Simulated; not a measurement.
# Ca3SbO, HSE06: a self-consistent calculation at fixed positions

Program: an electronic-structure code (development build), plane waves with its own PAW datasets. The cell is a crystal's, with a point defect. It was generated, and needn't be a real material.

## Input

Lengths are in Å, energies in eV and positions fractional. Keys for the starting density, mixing and convergence are left out.

```yaml
crystal:
  lattice:
    - [4.746129, -0.021622, -0.2225]
    - [-0.021622, 5.139049, 0.103034]
    - [-0.2225, 0.103034, 4.781153]
  atoms:
    - { symbol: Ca, position: [0.495485, 0.010752, 0.005237] }
    - { symbol: Ca, position: [0.006986, 0.502399, 0.997891] }
    - { symbol: Ca, position: [0.996356, 0.997382, 0.499574] }
    - { symbol: Sb, position: [0.498105, 0.498615, 0.500974] }
    - { symbol: O, position: [0.996049, 0.006428, 0.006904] }
kpoints:
  mp_grid: { grid: [3, 2, 3], shift: [0, 0, 0] }
magnetization:
  spin_polarized: false
scf:
  occupations: { method: fermi_dirac }
hamiltonian:
  pseudopotentials: { kind: paw }
  xc: hse06
basis:
  ecutwfc: 420
```

## Result

The hybrid ran on the mesh above. Its free energy and density were then corrected to a 4×4×4 mesh, by adding the change that a PBE run showed between the two meshes.

- Free energy: -12514.3149 eV per cell, -2502.8630 eV per atom (its zero depends on the PAW datasets)
- Valence electrons: 51
- k-points at the start of the run: 10
- Spin: not polarised

Electrons near each atom are the smooth valence density's integral over a sphere (radii in Å: Ca 1.40, Sb 1.40, O 0.95). The spheres may overlap, only waves up to 11 Å⁻¹ are summed, and the values aren't ionic charges.

| Atom | Electrons |
|---|---|
| Ca 1 | 8.50 |
| Ca 2 | 8.44 |
| Ca 3 | 8.50 |
| Sb 4 | 13.16 |
| O 5 | 5.67 |

Long-wave Fourier components of the smooth valence density, as its integral over the cell times exp(-iG·r), in electrons:

| h k l | d, Å | Re | Im |
|---|---|---|---|
| 0 1 0 | 5.136 | 0.99 | -0.62 |
| 0 0 1 | 4.763 | 0.94 | -0.34 |
| 1 0 0 | 4.731 | 0.93 | -0.38 |
| 0 1 1 | 3.566 | 8.75 | -1.15 |
| 1 0 -1 | 3.524 | 8.78 | -0.35 |
| 1 -1 0 | 3.490 | 8.69 | -0.02 |
| 1 1 0 | 3.469 | 8.70 | 0.99 |
| 0 1 -1 | 3.423 | 8.60 | 0.04 |
| 1 0 1 | 3.210 | 8.22 | -0.34 |
| 1 -1 -1 | 2.954 | -20.7 | -0.08 |
| 1 1 -1 | 2.860 | -20.1 | 0.13 |
| 1 1 1 | 2.752 | -19.3 | 0.02 |
| 1 -1 1 | 2.694 | -18.9 | -0.17 |
| 0 2 0 | 2.568 | 26.5 | -0.84 |

This state isn't known to be the ground state.
